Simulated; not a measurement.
# SnB2O6, a composed functional: a self-consistent calculation at fixed positions

Program: an electronic-structure code (development build), plane waves with its own PAW datasets. The cell is a crystal's, with a point defect. It was generated, and needn't be a real material.

## Input

Lengths are in Å, energies in eV and positions fractional. Keys for the starting density, mixing and convergence are left out.

```yaml
crystal:
  lattice:
    - [2.425067, 4.204179, 0.01715]
    - [-2.473392, 4.23208, -0.002815]
    - [-2.436175, 1.428741, 5.049563]
  atoms:
    - { symbol: Sn, position: [0.503085, 0.989702, 0.500302] }
    - { symbol: B, position: [0.274848, 0.453763, 0.808031] }
    - { symbol: B, position: [0.731319, 0.532924, 0.195454] }
    - { symbol: O, position: [0.520076, 0.241111, 0.741889] }
    - { symbol: O, position: [0.254254, 0.777954, 0.739743] }
    - { symbol: O, position: [0.978213, 0.492433, 0.735216] }
    - { symbol: O, position: [0.473428, 0.76188, 0.263041] }
    - { symbol: O, position: [0.764438, 0.20453, 0.269214] }
    - { symbol: O, position: [0.032224, 0.4975, 0.26783] }
kpoints:
  mp_grid: { grid: [3, 3, 2], shift: [0, 0, 0] }
magnetization:
  spin_polarized: false
scf:
  occupations: { method: fermi_dirac }
hamiltonian:
  pseudopotentials: { kind: paw }
  xc:
    exchange: pbe
    correlation: pbe
    exx: { coeff: 0.44, omega: 0.128 }
basis:
  ecutwfc: 420
```

## Result

The hybrid ran on the mesh above. Its free energy and density were then corrected to a 5×5×4 mesh, by adding the change that a PBE run showed between the two meshes.

- Free energy: -9739.2519 eV per cell, -1082.1391 eV per atom (its zero depends on the PAW datasets)
- Valence electrons: 56
- k-points at the start of the run: 10
- Spin: not polarised

Electrons near each atom are the smooth valence density's integral over a sphere (radii in Å: Sn 1.40, B 1.15, O 0.95). The spheres may overlap, only waves up to 11 Å⁻¹ are summed, and the values aren't ionic charges.

| Atom | Electrons |
|---|---|
| Sn 1 | 12.06 |
| B 2 | 5.24 |
| B 3 | 4.86 |
| O 4 | 5.80 |
| O 5 | 5.76 |
| O 6 | 5.74 |
| O 7 | 5.77 |
| O 8 | 5.77 |
| O 9 | 5.72 |

Long-wave Fourier components of the smooth valence density, as its integral over the cell times exp(-iG·r), in electrons:

| h k l | d, Å | Re | Im |
|---|---|---|---|
| 0 0 1 | 5.057 | -12.3 | 0.02 |
| 0 1 1 | 4.093 | -8.68 | -1.15 |
| 1 0 0 | 4.070 | -9.74 | -0.38 |
| 1 1 0 | 4.060 | -9.05 | -0.47 |
| 0 1 0 | 3.721 | -0.63 | 0.28 |
| 1 1 1 | 3.692 | 0.31 | 0.35 |
| 1 0 -1 | 3.671 | -0.80 | 0.21 |
| 1 0 1 | 2.832 | 15.0 | -0.87 |
| 0 1 2 | 2.824 | 15.8 | 0.67 |
| 1 1 -1 | 2.815 | 14.8 | 0.59 |
| 0 0 2 | 2.529 | -17.5 | 0.84 |
| 0 1 -1 | 2.477 | -7.18 | 0.10 |
| 1 1 2 | 2.467 | -7.57 | 0.01 |
| 1 0 -2 | 2.452 | -6.41 | 0.61 |

This state isn't known to be the ground state.
